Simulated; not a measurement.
# Al2ZnF4, r2SCAN: a self-consistent calculation at fixed positions

Program: an electronic-structure code (development build), plane waves with its own PAW datasets. The cell is a known structure type with other elements put in, then strained and with its atoms displaced. It was generated, and needn't be a real material.

## Input

Lengths are in Å, energies in eV and positions fractional. Keys for the starting density, mixing and convergence are left out.

```yaml
crystal:
  lattice:
    - [-0.063206, 4.683213, 0.11671]
    - [4.820693, -0.063206, 0.047757]
    - [2.330107, 2.191143, -4.787226]
  atoms:
    - { symbol: Al, position: [0.530088, 0.509658, 0.977741] }
    - { symbol: Zn, position: [0.974043, 0.991272, 0.018026] }
    - { symbol: Al, position: [0.691453, 0.2097, 0.551078] }
    - { symbol: F, position: [0.427676, 0.455252, 0.699147] }
    - { symbol: F, position: [0.613029, 0.133348, 0.223079] }
    - { symbol: F, position: [0.895019, 0.853356, 0.747635] }
    - { symbol: F, position: [0.15572, 0.580915, 0.253612] }
kpoints:
  mp_grid: { grid: [4, 4, 4], shift: [0.5, 0.5, 0.5] }
magnetization:
  spin_polarized: false
scf:
  occupations: { method: fermi_dirac }
  lower_state_search: "off"
hamiltonian:
  pseudopotentials: { kind: paw }
  xc: r2scan
basis:
  ecutwfc: 500
```

## Result

- Free energy: -7645.3027 eV per cell, -1092.1861 eV per atom (its zero depends on the PAW datasets)
- Energy extrapolated to zero smearing: -7645.2721 eV per cell
- Valence electrons: 46
- k-points at the start of the run: 32
- Spin: not polarised

Electrons near each atom are the smooth valence density's integral over a sphere (radii in Å: Al 1.40, Zn 1.40, F 0.96). The spheres may overlap, only waves up to 11 Å⁻¹ are summed, and the values aren't ionic charges.

| Atom | Electrons |
|---|---|
| Al 1 | 2.26 |
| Zn 2 | 11.16 |
| Al 3 | 1.95 |
| F 4 | 6.75 |
| F 5 | 6.74 |
| F 6 | 6.75 |
| F 7 | 6.68 |

Long-wave Fourier components of the smooth valence density, as its integral over the cell times exp(-iG·r), in electrons:

| h k l | d, Å | Re | Im |
|---|---|---|---|
| 0 0 1 | 4.864 | 8.93 | -0.70 |
| 0 1 0 | 4.354 | 5.58 | 1.17 |
| 1 0 0 | 4.300 | 6.26 | 2.69 |
| 0 1 1 | 4.282 | 6.66 | -0.44 |
| 1 0 1 | 4.136 | 7.15 | 1.79 |
| 1 -1 0 | 3.403 | 9.03 | 2.20 |
| 1 1 1 | 3.311 | 9.36 | 4.65 |
| 1 -1 -1 | 2.817 | 3.72 | -18.4 |
| 1 1 0 | 2.803 | 11.6 | 21.0 |
| 1 -1 1 | 2.761 | 8.26 | 19.1 |
| 1 0 -1 | 2.729 | 10.4 | 2.88 |
| 0 1 -1 | 2.717 | 13.8 | 1.55 |
| 1 1 2 | 2.676 | 9.52 | -20.1 |
| 0 1 2 | 2.665 | 7.52 | -1.79 |

This state isn't known to be the ground state.
